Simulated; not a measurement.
# S4Cu2Sc2, r2SCAN: a self-consistent calculation at fixed positions

Program: an electronic-structure code (development build), plane waves with its own PAW datasets. The cell matches entry 1527295 of the Crystallography Open Database, at 1.042 times its volume per atom.

## Input

Lengths are in Å, energies in eV and positions fractional. Keys for the starting density, mixing and convergence are left out.

```yaml
crystal:
  lattice:
    - [1.89259097, 3.27806103, 0.0]
    - [5.6777729, -3.27806103, 0.0]
    - [0.0, 0.0, 6.18274433]
  atoms:
    - { symbol: S, position: [0.0, 0.3333, 0.776] }
    - { symbol: S, position: [0.5, 0.8333, 0.776] }
    - { symbol: S, position: [0.0, 0.6667, 0.2542] }
    - { symbol: S, position: [0.5, 0.1667, 0.2542] }
    - { symbol: Cu, position: [0.0, 0.3333, 0.4126] }
    - { symbol: Cu, position: [0.5, 0.8333, 0.4126] }
    - { symbol: Sc, position: [0.0, 0.0, 0.0] }
    - { symbol: Sc, position: [0.5, 0.5, 0.0] }
kpoints:
  mp_grid: { grid: [5, 3, 3], shift: [0.5, 0.5, 0.5] }
magnetization:
  spin_polarized: true
scf:
  occupations: { method: fermi_dirac }
hamiltonian:
  pseudopotentials: { kind: paw }
  xc: r2scan
basis:
  ecutwfc: 500
```

## Result

- Free energy: -21178.7561 eV per cell, -2647.3445 eV per atom (its zero depends on the PAW datasets)
- Energy extrapolated to zero smearing: -21178.7557 eV per cell
- Valence electrons: 84
- k-points at the start of the run: 15
- Spin: collinear, with every site's spin moment under 0.01 μB

Electrons near each atom are the smooth valence density's integral over a sphere (radii in Å: S 1.32, Cu 1.40, Sc 1.40). The spheres may overlap, only waves up to 11 Å⁻¹ are summed, and the values aren't ionic charges.

| Atom | Electrons |
|---|---|
| S 1 | 5.45 |
| S 2 | 5.45 |
| S 3 | 5.50 |
| S 4 | 5.50 |
| Cu 5 | 18.64 |
| Cu 6 | 18.64 |
| Sc 7 | 9.43 |
| Sc 8 | 9.43 |

Long-wave Fourier components of the smooth valence density, as its integral over the cell times exp(-iG·r), in electrons:

| h k l | d, Å | Re | Im |
|---|---|---|---|
| 0 0 1 | 6.183 | -10.3 | -18.4 |
| 0 2 0 | 3.278 | -7.91 | 26.2 |
| 1 1 0 | 3.278 | -7.89 | -26.2 |
| 1 -1 0 | 3.278 | -7.89 | 26.2 |
| 0 0 2 | 3.091 | 15.4 | 28.4 |
| 0 2 1 | 2.896 | 28.4 | -12.8 |
| 0 2 -1 | 2.896 | 19.5 | -27.9 |
| 1 1 1 | 2.896 | 19.5 | 27.9 |
| 1 1 -1 | 2.896 | 28.4 | 12.8 |
| 1 -1 1 | 2.896 | 28.4 | -12.8 |
| 1 -1 -1 | 2.896 | 19.5 | -27.9 |
| 0 2 2 | 2.249 | -13.7 | -1.64 |
| 0 2 -2 | 2.249 | 26.3 | 21.5 |
| 1 1 2 | 2.249 | 26.3 | -21.5 |

This state isn't known to be the ground state.
